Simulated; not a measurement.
# C5NOH9, r2SCAN: a self-consistent calculation at fixed positions

Program: an electronic-structure code (development build), plane waves with its own PAW datasets. The system is an isolated atom, molecule or cluster in a periodic box.

## Input

Lengths are in Å, energies in eV and positions fractional. Keys for the starting density, mixing and convergence are left out.

```yaml
crystal:
  lattice:
    - [17.269453, 0.0, 0.0]
    - [0.0, 16.036517, 0.0]
    - [0.0, 0.0, 16.235667]
  atoms:
    - { symbol: C, position: [0.486091368, 0.574069555, 0.395990174] }
    - { symbol: C, position: [0.411605906, 0.546980183, 0.384483787] }
    - { symbol: "N", position: [0.343309158, 0.52567476, 0.365916231] }
    - { symbol: O, position: [0.498130091, 0.588789941, 0.483985863] }
    - { symbol: C, position: [0.502750295, 0.509291773, 0.527339679] }
    - { symbol: C, position: [0.590659827, 0.473261532, 0.512055141] }
    - { symbol: C, position: [0.608732135, 0.414176801, 0.579401956] }
    - { symbol: H, position: [0.496452717, 0.630296197, 0.365168938] }
    - { symbol: H, position: [0.527309355, 0.527716662, 0.376738422] }
    - { symbol: H, position: [0.502141156, 0.515408289, 0.588286346] }
    - { symbol: H, position: [0.464873692, 0.462354858, 0.505985683] }
    - { symbol: H, position: [0.628924814, 0.527471779, 0.515024213] }
    - { symbol: H, position: [0.591381454, 0.444899168, 0.451649279] }
    - { symbol: H, position: [0.656690842, 0.378950386, 0.556250754] }
    - { symbol: H, position: [0.55983963, 0.369703803, 0.590024947] }
    - { symbol: H, position: [0.617920005, 0.4464343, 0.634831062] }
kpoints:
  mp_grid: { grid: [1, 1, 1], shift: [0.0, 0.0, 0.0] }
magnetization:
  spin_polarized: false
scf:
  occupations: { method: fermi_dirac }
  lower_state_search: "off"
hamiltonian:
  pseudopotentials: { kind: paw }
  xc: r2scan
basis:
  ecutwfc: 500
```

## Result

- Free energy: -2353.0948 eV per cell, -147.0684 eV per atom (its zero depends on the PAW datasets)
- Energy extrapolated to zero smearing: -2353.0948 eV per cell
- Valence electrons: 40
- k-points at the start of the run: 1
- Spin: not polarised

Electrons near each atom are the smooth valence density's integral over a sphere (radii in Å: C 1.06, N 1.02, O 0.95, H 0.66). The spheres may overlap, only waves up to 11 Å⁻¹ are summed, and the values aren't ionic charges.

| Atom | Electrons |
|---|---|
| C 1 | 4.98 |
| C 2 | 4.68 |
| N 3 | 4.97 |
| O 4 | 5.89 |
| C 5 | 4.73 |
| C 6 | 4.63 |
| C 7 | 4.75 |
| H 8 | 0.93 |
| H 9 | 0.90 |
| H 10 | 1.02 |
| H 11 | 0.93 |
| H 12 | 0.88 |
| H 13 | 0.90 |
| H 14 | 0.91 |
| H 15 | 0.85 |
| H 16 | 0.93 |

Long-wave Fourier components of the smooth valence density, as its integral over the cell times exp(-iG·r), in electrons:

| h k l | d, Å | Re | Im |
|---|---|---|---|
| 1 0 0 | 17.270 | -33.7 | 0.91 |
| 0 0 1 | 16.236 | -34.0 | -5.90 |
| 0 1 0 | 16.037 | -36.1 | 3.28 |
| 1 0 1 | 11.829 | 22.2 | 2.30 |
| 1 0 -1 | 11.829 | 35.9 | -6.72 |
| 1 1 0 | 11.751 | 34.4 | -4.00 |
| 1 -1 0 | 11.751 | 26.2 | 3.38 |
| 0 1 1 | 11.409 | 35.5 | 3.07 |
| 0 1 -1 | 11.409 | 25.7 | -8.22 |
| 1 1 1 | 9.519 | -27.2 | 0.56 |
| 1 1 -1 | 9.519 | -31.6 | 8.78 |
| 1 -1 1 | 9.519 | -12.5 | -5.69 |
| 1 -1 -1 | 9.519 | -33.1 | 2.90 |
| 2 0 0 | 8.635 | 19.4 | -2.76 |

This state isn't known to be the ground state.
